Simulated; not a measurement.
# P4S4Pr3, r2SCAN: a self-consistent calculation at fixed positions

Program: an electronic-structure code (development build), plane waves with its own PAW datasets. The cell is a crystal's, with a point defect. It was generated, and needn't be a real material.

## Input

Lengths are in Å, energies in eV and positions fractional. Keys for the starting density, mixing and convergence are left out.

```yaml
crystal:
  lattice:
    - [7.872613, 0.0012, -0.070057]
    - [0.0006, 3.904478, -0.016433]
    - [-0.073318, -0.034395, 8.204308]
  atoms:
    - { symbol: P, position: [0.997686, 0.903385, 0.985428] }
    - { symbol: P, position: [0.51339, 0.000763, 0.009147] }
    - { symbol: P, position: [0.195213, 0.573953, 0.02133] }
    - { symbol: P, position: [0.779861, 0.56158, 0.018868] }
    - { symbol: S, position: [0.249402, 0.056964, 0.622522] }
    - { symbol: S, position: [0.772417, 0.112181, 0.674567] }
    - { symbol: S, position: [0.028744, 0.494892, 0.355569] }
    - { symbol: S, position: [0.492105, 0.490428, 0.387263] }
    - { symbol: Pr, position: [0.259844, 0.025524, 0.252621] }
    - { symbol: Pr, position: [0.022569, 0.525774, 0.758426] }
    - { symbol: Pr, position: [0.519247, 0.417884, 0.752198] }
kpoints:
  mp_grid: { grid: [3, 5, 3], shift: [0.0, 0.0, 0.5] }
magnetization:
  spin_polarized: false
scf:
  occupations: { method: fermi_dirac }
  lower_state_search: standard
hamiltonian:
  pseudopotentials: { kind: paw }
  xc: r2scan
basis:
  ecutwfc: 500
```

## Result

- Free energy: -27512.0205 eV per cell, -2501.0928 eV per atom (its zero depends on the PAW datasets)
- Energy extrapolated to zero smearing: -27511.7267 eV per cell
- Valence electrons: 83
- k-points at the start of the run: 23
- Spin: not polarised

Electrons near each atom are the smooth valence density's integral over a sphere (radii in Å: P 1.39, S 1.32, Pr 1.40). The spheres may overlap, only waves up to 11 Å⁻¹ are summed, and the values aren't ionic charges.

| Atom | Electrons |
|---|---|
| P 1 | 5.18 |
| P 2 | 4.30 |
| P 3 | 4.96 |
| P 4 | 4.34 |
| S 5 | 5.32 |
| S 6 | 5.45 |
| S 7 | 5.16 |
| S 8 | 5.16 |
| Pr 9 | 10.45 |
| Pr 10 | 10.69 |
| Pr 11 | 10.51 |

Long-wave Fourier components of the smooth valence density, as its integral over the cell times exp(-iG·r), in electrons:

| h k l | d, Å | Re | Im |
|---|---|---|---|
| 0 0 1 | 8.203 | 4.03 | 11.0 |
| 1 0 0 | 7.872 | 2.24 | -12.0 |
| 1 0 -1 | 5.731 | 14.2 | 1.64 |
| 1 0 1 | 5.630 | -8.50 | 3.47 |
| 0 0 2 | 4.102 | -15.1 | 1.08 |
| 2 0 0 | 3.936 | 7.74 | -4.18 |
| 0 1 0 | 3.904 | -7.65 | -4.05 |
| 1 0 -2 | 3.664 | -0.20 | 4.92 |
| 1 0 2 | 3.611 | 0.27 | 5.81 |
| 2 0 -1 | 3.574 | -1.97 | -11.9 |
| 0 1 -1 | 3.537 | -3.28 | 15.0 |
| 2 0 1 | 3.524 | 3.59 | 9.53 |
| 0 1 1 | 3.514 | 4.48 | -3.98 |
| 1 1 0 | 3.498 | -1.68 | 0.11 |

This state isn't known to be the ground state.
